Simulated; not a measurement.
# Rb2Sr6W, a composed functional: a self-consistent calculation at fixed positions

Program: an electronic-structure code (development build), plane waves with its own PAW datasets. The cell is disordered. It was generated, and needn't be a real material.

## Input

Lengths are in Å, energies in eV and positions fractional. Keys for the starting density, mixing and convergence are left out.

```yaml
crystal:
  lattice:
    - [7.059327, 0.100885, 1.320164]
    - [-0.41734, 6.891877, -0.318316]
    - [-0.001558, 0.724219, 6.658798]
  atoms:
    - { symbol: Rb, position: [0.275004, 0.897158, 0.751766] }
    - { symbol: Rb, position: [0.991231, 0.132389, 0.407544] }
    - { symbol: Sr, position: [0.440948, 0.67426, 0.158325] }
    - { symbol: Sr, position: [0.68247, 0.56399, 0.721349] }
    - { symbol: Sr, position: [0.563163, 0.234244, 0.279145] }
    - { symbol: Sr, position: [0.766505, 0.993063, 0.897655] }
    - { symbol: Sr, position: [0.957336, 0.497541, 0.052726] }
    - { symbol: Sr, position: [0.272259, 0.394496, 0.663707] }
    - { symbol: W, position: [0.053512, 0.677924, 0.433671] }
kpoints:
  mp_grid: { grid: [3, 3, 3], shift: [0.5, 0.5, 0.5] }
magnetization:
  spin_polarized: false
scf:
  occupations: { method: methfessel_paxton, width: 0.0128 }
  lower_state_search: "off"
hamiltonian:
  pseudopotentials: { kind: paw }
  xc: { exchange: rpbe, correlation: lyp }
basis:
  ecutwfc: 420
```

## Result

- Free energy: -38220.6424 eV per cell, -4246.7380 eV per atom (its zero depends on the PAW datasets)
- Energy extrapolated to zero smearing: -38220.6423 eV per cell
- Valence electrons: 92
- k-points at the start of the run: 14
- Spin: not polarised

Electrons near each atom are the smooth valence density's integral over a sphere (radii in Å: Rb 1.40, Sr 1.40, W 1.40). The spheres may overlap, only waves up to 11 Å⁻¹ are summed, and the values aren't ionic charges.

| Atom | Electrons |
|---|---|
| Rb 1 | 7.56 |
| Rb 2 | 7.55 |
| Sr 3 | 8.21 |
| Sr 4 | 8.22 |
| Sr 5 | 8.15 |
| Sr 6 | 8.13 |
| Sr 7 | 8.19 |
| Sr 8 | 8.22 |
| W 9 | 12.22 |

Long-wave Fourier components of the smooth valence density, as its integral over the cell times exp(-iG·r), in electrons:

| h k l | d, Å | Re | Im |
|---|---|---|---|
| 1 0 0 | 7.044 | 6.94 | -1.07 |
| 0 1 0 | 6.883 | -11.8 | 7.68 |
| 0 0 1 | 6.566 | -5.72 | 0.74 |
| 1 0 1 | 5.329 | -7.87 | 9.11 |
| 1 -1 0 | 5.095 | -6.60 | -1.04 |
| 0 1 1 | 4.935 | -1.25 | 3.53 |
| 1 1 0 | 4.767 | 3.83 | 6.76 |
| 0 1 -1 | 4.586 | 4.97 | -0.59 |
| 1 0 -1 | 4.407 | -10.1 | 12.3 |
| 1 1 1 | 4.232 | 2.57 | -12.8 |
| 1 -1 1 | 4.195 | -4.16 | 19.1 |
| 1 -1 -1 | 3.875 | -3.33 | -0.99 |
| 1 1 -1 | 3.568 | -8.93 | -2.00 |
| 2 0 0 | 3.522 | 5.19 | -2.12 |

This state isn't known to be the ground state.
